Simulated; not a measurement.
# ILiS4Zn, r2SCAN: a self-consistent calculation at fixed positions

Program: an electronic-structure code (development build), plane waves with its own PAW datasets. The cell is a known structure type with other elements put in, at an estimated volume. It was generated, and needn't be a real material.

## Input

Lengths are in Å, energies in eV and positions fractional. Keys for the starting density, mixing and convergence are left out.

```yaml
crystal:
  lattice:
    - [0.0, 6.176675, 0.0]
    - [6.176675, 0.0, 0.0]
    - [3.088338, 3.088338, -4.797742]
  atoms:
    - { symbol: I, position: [0.75, 0.25, 0.5] }
    - { symbol: Li, position: [0.5, 0.5, 0.0] }
    - { symbol: S, position: [0.412, 0.9223, 0.7304] }
    - { symbol: S, position: [0.0777, 0.1424, 0.2696] }
    - { symbol: S, position: [0.8576, 0.3473, 0.7304] }
    - { symbol: S, position: [0.6527, 0.588, 0.2696] }
    - { symbol: Zn, position: [0.0, 0.0, 0.0] }
kpoints:
  mp_grid: { grid: [4, 4, 4], shift: [0.0, 0.0, 0.5] }
magnetization:
  spin_polarized: false
scf:
  occupations: { method: fermi_dirac }
  lower_state_search: "off"
hamiltonian:
  pseudopotentials: { kind: paw }
  xc: r2scan
basis:
  ecutwfc: 500
```

## Result

- Free energy: -14678.8699 eV per cell, -2096.9814 eV per atom (its zero depends on the PAW datasets)
- Energy extrapolated to zero smearing: -14678.8633 eV per cell
- Valence electrons: 56
- k-points at the start of the run: 12
- Spin: not polarised

Electrons near each atom are the smooth valence density's integral over a sphere (radii in Å: I 1.40, Li 1.40, S 1.32, Zn 1.40). The spheres may overlap, only waves up to 11 Å⁻¹ are summed, and the values aren't ionic charges.

| Atom | Electrons |
|---|---|
| I 1 | 15.68 |
| Li 2 | 2.54 |
| S 3 | 5.51 |
| S 4 | 5.51 |
| S 5 | 5.51 |
| S 6 | 5.51 |
| Zn 7 | 10.97 |

Long-wave Fourier components of the smooth valence density, as its integral over the cell times exp(-iG·r), in electrons:

| h k l | d, Å | Re | Im |
|---|---|---|---|
| 0 1 0 | 5.194 | 8.37 | -16.4 |
| 1 0 0 | 5.194 | 8.37 | 16.4 |
| 0 1 1 | 5.194 | 8.37 | 16.4 |
| 1 0 1 | 5.194 | 8.37 | -16.4 |
| 0 0 1 | 4.798 | -3.07 | 0.00 |
| 1 1 1 | 4.368 | -1.41 | 0.00 |
| 1 -1 0 | 4.368 | -1.41 | 0.00 |
| 1 1 0 | 3.230 | 21.1 | -11.3 |
| 1 1 2 | 3.230 | 21.1 | 11.3 |
| 1 -1 1 | 3.230 | 21.1 | -11.3 |
| 1 -1 -1 | 3.230 | 21.1 | 11.3 |
| 0 2 1 | 3.088 | 10.4 | 0.00 |
| 2 0 1 | 3.088 | 10.4 | 0.00 |
| 0 1 2 | 2.840 | 6.10 | -8.27 |

This state isn't known to be the ground state.
